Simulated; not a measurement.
# Pd6I6, r2SCAN: a self-consistent calculation at fixed positions

Program: an electronic-structure code (development build), plane waves with its own PAW datasets. The cell is a known structure type with other elements put in, then strained and with its atoms displaced. It was generated, and needn't be a real material.

## Input

Lengths are in Å, energies in eV and positions fractional. Keys for the starting density, mixing and convergence are left out.

```yaml
crystal:
  lattice:
    - [4.302141, -0.068025, 0.016287]
    - [-2.209982, 3.800927, -0.033277]
    - [0.079938, -0.142449, 21.056114]
  atoms:
    - { symbol: Pd, position: [0.350403, 0.683967, 0.385744] }
    - { symbol: I, position: [0.978217, 0.964987, 0.342992] }
    - { symbol: Pd, position: [0.98412, 0.9658, 0.465667] }
    - { symbol: I, position: [0.294384, 0.656845, 0.171879] }
    - { symbol: I, position: [0.972777, 0.989444, 0.660342] }
    - { symbol: Pd, position: [0.688988, 0.305105, 0.708519] }
    - { symbol: I, position: [0.657763, 0.284691, 0.834127] }
    - { symbol: Pd, position: [0.972306, 0.994536, 0.802111] }
    - { symbol: I, position: [0.998805, 0.991222, 0.001037] }
    - { symbol: I, position: [0.403652, 0.62307, 0.487778] }
    - { symbol: Pd, position: [0.352868, 0.752042, 0.038229] }
    - { symbol: Pd, position: [0.976413, 0.054683, 0.120008] }
kpoints:
  mp_grid: { grid: [5, 5, 1], shift: [0.0, 0.5, 0.5] }
magnetization:
  spin_polarized: false
scf:
  occupations: { method: fermi_dirac }
  lower_state_search: "off"
hamiltonian:
  pseudopotentials: { kind: paw }
  xc: r2scan
total_charge: -1
basis:
  ecutwfc: 500
```

## Result

- Free energy: -87068.7831 eV per cell, -7255.7319 eV per atom (its zero depends on the PAW datasets)
- Energy extrapolated to zero smearing: -87068.5602 eV per cell
- Valence electrons: 211
- k-points at the start of the run: 13
- Spin: not polarised

Electrons near each atom are the smooth valence density's integral over a sphere (radii in Å: Pd 1.40, I 1.40). The spheres may overlap, only waves up to 11 Å⁻¹ are summed, and the values aren't ionic charges.

| Atom | Electrons |
|---|---|
| Pd 1 | 17.85 |
| I 2 | 15.28 |
| Pd 3 | 17.81 |
| I 4 | 15.19 |
| I 5 | 15.18 |
| Pd 6 | 17.37 |
| I 7 | 15.30 |
| Pd 8 | 17.45 |
| I 9 | 15.34 |
| I 10 | 15.79 |
| Pd 11 | 17.48 |
| Pd 12 | 17.43 |

Long-wave Fourier components of the smooth valence density, as its integral over the cell times exp(-iG·r), in electrons:

| h k l | d, Å | Re | Im |
|---|---|---|---|
| 0 0 1 | 21.054 | -1.18 | 0.61 |
| 0 0 2 | 10.527 | 7.66 | 4.16 |
| 0 0 3 | 7.018 | -4.17 | -71.2 |
| 0 0 4 | 5.264 | -3.39 | 5.34 |
| 0 0 5 | 4.211 | 8.43 | -14.6 |
| 1 -1 0 | 3.786 | 32.9 | 29.5 |
| 0 1 0 | 3.765 | 47.4 | 22.6 |
| 1 -1 1 | 3.735 | 20.7 | -5.79 |
| 1 -1 -1 | 3.718 | -48.6 | -2.73 |
| 0 1 -1 | 3.715 | -32.0 | -14.4 |
| 0 1 1 | 3.698 | 50.5 | -4.63 |
| 1 0 0 | 3.685 | 34.4 | -7.85 |
| 1 0 -1 | 3.630 | 45.4 | -1.12 |
| 1 0 1 | 3.630 | -36.9 | 0.74 |

This state isn't known to be the ground state.
